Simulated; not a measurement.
# Tl4La2, r2SCAN: a self-consistent calculation at fixed positions

Program: an electronic-structure code (development build), plane waves with its own PAW datasets. The cell is a known structure type with other elements put in, at an estimated volume. It was generated, and needn't be a real material.

## Input

Lengths are in Å, energies in eV and positions fractional. Keys for the starting density, mixing and convergence are left out.

```yaml
crystal:
  lattice:
    - [4.53184, 0.0, 0.0]
    - [2.26592, -8.197152, 0.0]
    - [0.0, 0.0, -4.432239]
  atoms:
    - { symbol: Tl, position: [0.43, 0.14, 0.75] }
    - { symbol: Tl, position: [0.57, 0.86, 0.25] }
    - { symbol: La, position: [0.1, 0.8, 0.75] }
    - { symbol: La, position: [0.9, 0.2, 0.25] }
    - { symbol: Tl, position: [0.75, 0.5, 0.75] }
    - { symbol: Tl, position: [0.25, 0.5, 0.25] }
kpoints:
  mp_grid: { grid: [4, 3, 4], shift: [0.5, 0.5, 0.5] }
magnetization:
  spin_polarized: false
scf:
  occupations: { method: fermi_dirac }
  lower_state_search: "off"
hamiltonian:
  pseudopotentials: { kind: paw }
  xc: r2scan
basis:
  ecutwfc: 500
```

## Result

- Free energy: -58365.2579 eV per cell, -9727.5430 eV per atom (its zero depends on the PAW datasets)
- Energy extrapolated to zero smearing: -58365.1600 eV per cell
- Valence electrons: 74
- k-points at the start of the run: 12
- Spin: not polarised

Electrons near each atom are the smooth valence density's integral over a sphere (radii in Å: Tl 1.40, La 1.40). The spheres may overlap, only waves up to 11 Å⁻¹ are summed, and the values aren't ionic charges.

| Atom | Electrons |
|---|---|
| Tl 1 | 11.46 |
| Tl 2 | 11.46 |
| La 3 | 8.25 |
| La 4 | 8.25 |
| Tl 5 | 11.39 |
| Tl 6 | 11.39 |

Long-wave Fourier components of the smooth valence density, as its integral over the cell times exp(-iG·r), in electrons:

| h k l | d, Å | Re | Im |
|---|---|---|---|
| 0 1 0 | 8.197 | -2.71 | 0.00 |
| 1 0 0 | 4.368 | -6.62 | 0.00 |
| 1 1 0 | 4.368 | -6.62 | 0.00 |
| 0 2 0 | 4.099 | 4.71 | 0.00 |
| 0 1 1 | 3.899 | 2.70 | 0.00 |
| 0 1 -1 | 3.899 | -2.70 | 0.00 |
| 1 2 0 | 3.488 | -6.99 | 0.00 |
| 1 -1 0 | 3.488 | -6.99 | 0.00 |
| 1 0 1 | 3.111 | -3.41 | 0.00 |
| 1 0 -1 | 3.111 | 3.41 | 0.00 |
| 1 1 1 | 3.111 | 3.41 | 0.00 |
| 1 1 -1 | 3.111 | -3.41 | 0.00 |
| 0 2 1 | 3.009 | 9.02 | 0.00 |
| 0 2 -1 | 3.009 | -9.02 | 0.00 |

This state isn't known to be the ground state.
